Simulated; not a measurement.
# Cl2O2Sc2, a composed functional: a self-consistent calculation at fixed positions

Program: an electronic-structure code (development build), plane waves with its own PAW datasets. The cell is a known structure type with other elements put in, at an estimated volume, with no exact symmetry. It was generated, and needn't be a real material.

## Input

Lengths are in Å, energies in eV and positions fractional. Keys for the starting density, mixing and convergence are left out.

```yaml
crystal:
  lattice:
    - [3.54616565, -0.03351707, 0.03081403]
    - [-0.03732907, 3.88370618, -0.08851565]
    - [0.07550582, -0.19474739, 8.72945402]
  atoms:
    - { symbol: Cl, position: [0.225892, 0.224443, 0.173051] }
    - { symbol: Cl, position: [0.753658, 0.733825, 0.828313] }
    - { symbol: O, position: [0.756801, 0.756652, 0.460233] }
    - { symbol: O, position: [0.209159, 0.254881, 0.525085] }
    - { symbol: Sc, position: [0.751541, 0.270279, 0.402291] }
    - { symbol: Sc, position: [0.253694, 0.786948, 0.610203] }
kpoints:
  mp_grid: { grid: [5, 5, 2], shift: [0.0, 0.0, 0.0] }
magnetization:
  spin_polarized: false
scf:
  occupations: { method: cold, width: 0.0285 }
  lower_state_search: "off"
hamiltonian:
  pseudopotentials: { kind: paw }
  xc: { exchange: b88, correlation: none }
basis:
  ecutwfc: 420
```

## Result

- Free energy: -7498.4960 eV per cell, -1249.7493 eV per atom (its zero depends on the PAW datasets)
- Energy extrapolated to zero smearing: -7498.4960 eV per cell
- Valence electrons: 48
- k-points at the start of the run: 26
- Spin: not polarised

Electrons near each atom are the smooth valence density's integral over a sphere (radii in Å: Cl 1.28, O 0.95, Sc 1.40). The spheres may overlap, only waves up to 11 Å⁻¹ are summed, and the values aren't ionic charges.

| Atom | Electrons |
|---|---|
| Cl 1 | 6.19 |
| Cl 2 | 6.19 |
| O 3 | 5.79 |
| O 4 | 5.81 |
| Sc 5 | 10.12 |
| Sc 6 | 9.76 |

Long-wave Fourier components of the smooth valence density, as its integral over the cell times exp(-iG·r), in electrons:

| h k l | d, Å | Re | Im |
|---|---|---|---|
| 0 0 1 | 8.722 | -21.1 | -0.02 |
| 0 0 2 | 4.361 | 8.20 | 0.60 |
| 0 1 0 | 3.880 | 1.07 | -0.12 |
| 0 1 -1 | 3.606 | 13.7 | 0.11 |
| 1 0 0 | 3.545 | 2.18 | 0.22 |
| 0 1 1 | 3.488 | -14.2 | 1.02 |
| 1 0 1 | 3.304 | 1.96 | -0.82 |
| 1 0 -1 | 3.265 | -4.03 | 0.07 |
| 0 1 -2 | 2.966 | -2.75 | 1.43 |
| 0 0 3 | 2.907 | -9.41 | -1.49 |
| 0 1 2 | 2.836 | 2.68 | -3.85 |
| 1 0 2 | 2.774 | -18.9 | 0.32 |
| 1 0 -2 | 2.729 | 20.3 | 1.11 |
| 1 -1 0 | 2.642 | 2.79 | -0.99 |

This state isn't known to be the ground state.
